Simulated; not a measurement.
# SrFeO2, HSE06: a self-consistent calculation at fixed positions

Program: an electronic-structure code (development build), plane waves with its own PAW datasets. The cell is strained, with displaced atoms. It was generated, and needn't be a real material.

## Input

Lengths are in Å, energies in eV and positions fractional. Keys for the starting density, mixing and convergence are left out.

```yaml
crystal:
  lattice:
    - [4.060276, 0.029961, 0.014512]
    - [0.029961, 4.103356, 0.023231]
    - [0.012635, 0.020226, 3.542897]
  atoms:
    - { symbol: Sr, position: [0.517626, 0.519762, 0.495605], spin: 0.0 }
    - { symbol: Fe, position: [0.015257, 0.987969, 0.995925], spin: 4.0 }
    - { symbol: O, position: [0.47628, 0.011114, 0.022841], spin: 0.0 }
    - { symbol: O, position: [0.973807, 0.486785, 0.971556], spin: 0.0 }
kpoints:
  mp_grid: { grid: [5, 5, 5], shift: [0, 0, 0] }
magnetization:
  spin_polarized: true
scf:
  occupations: { method: fermi_dirac }
hamiltonian:
  pseudopotentials: { kind: paw }
  xc: hse06
basis:
  ecutwfc: 420
```

## Result

- Free energy: -9163.6989 eV per cell, -2290.9247 eV per atom (its zero depends on the PAW datasets)
- Energy extrapolated to zero smearing: -9163.6988 eV per cell
- Valence electrons: 38
- k-points at the start of the run: 63
- Spin: collinear
- Total spin moment of the cell: about 4.0 μB

Electrons near each atom are the smooth valence density's integral over a sphere (radii in Å: Sr 1.40, Fe 1.40, O 0.95). The spheres may overlap, only waves up to 11 Å⁻¹ are summed, and the values aren't ionic charges. The spin moments are the program's own, from other spheres that don't overlap.

| Atom | Electrons | Spin moment, μB |
|---|---|---|
| Sr 1 | 8.07 | -0.01 |
| Fe 2 | 15.56 | 3.34 |
| O 3 | 5.71 | 0.15 |
| O 4 | 5.70 | 0.14 |

Long-wave Fourier components of the smooth valence density, as its integral over the cell times exp(-iG·r), in electrons:

| h k l | d, Å | Re | Im |
|---|---|---|---|
| 0 1 0 | 4.103 | 6.64 | 0.95 |
| 1 0 0 | 4.060 | 6.61 | -0.49 |
| 0 0 1 | 3.543 | 16.6 | 0.33 |
| 1 1 0 | 2.907 | 6.65 | -2.76 |
| 1 -1 0 | 2.865 | 6.51 | -3.19 |
| 0 1 1 | 2.696 | 14.6 | -1.32 |
| 1 0 1 | 2.679 | 14.2 | 0.34 |
| 0 1 -1 | 2.667 | 14.4 | 0.65 |
| 1 0 -1 | 2.660 | 14.5 | -3.08 |
| 1 1 1 | 2.262 | -0.38 | -0.57 |
| 1 1 -1 | 2.233 | -0.51 | -0.67 |
| 1 -1 -1 | 2.231 | -0.62 | -2.68 |
| 1 -1 1 | 2.224 | -0.62 | -2.63 |
| 0 2 0 | 2.051 | 17.2 | 0.81 |

This state isn't known to be the ground state. A hybrid can settle in a wrong state on a partly filled d or f shell, so these values are doubtful.
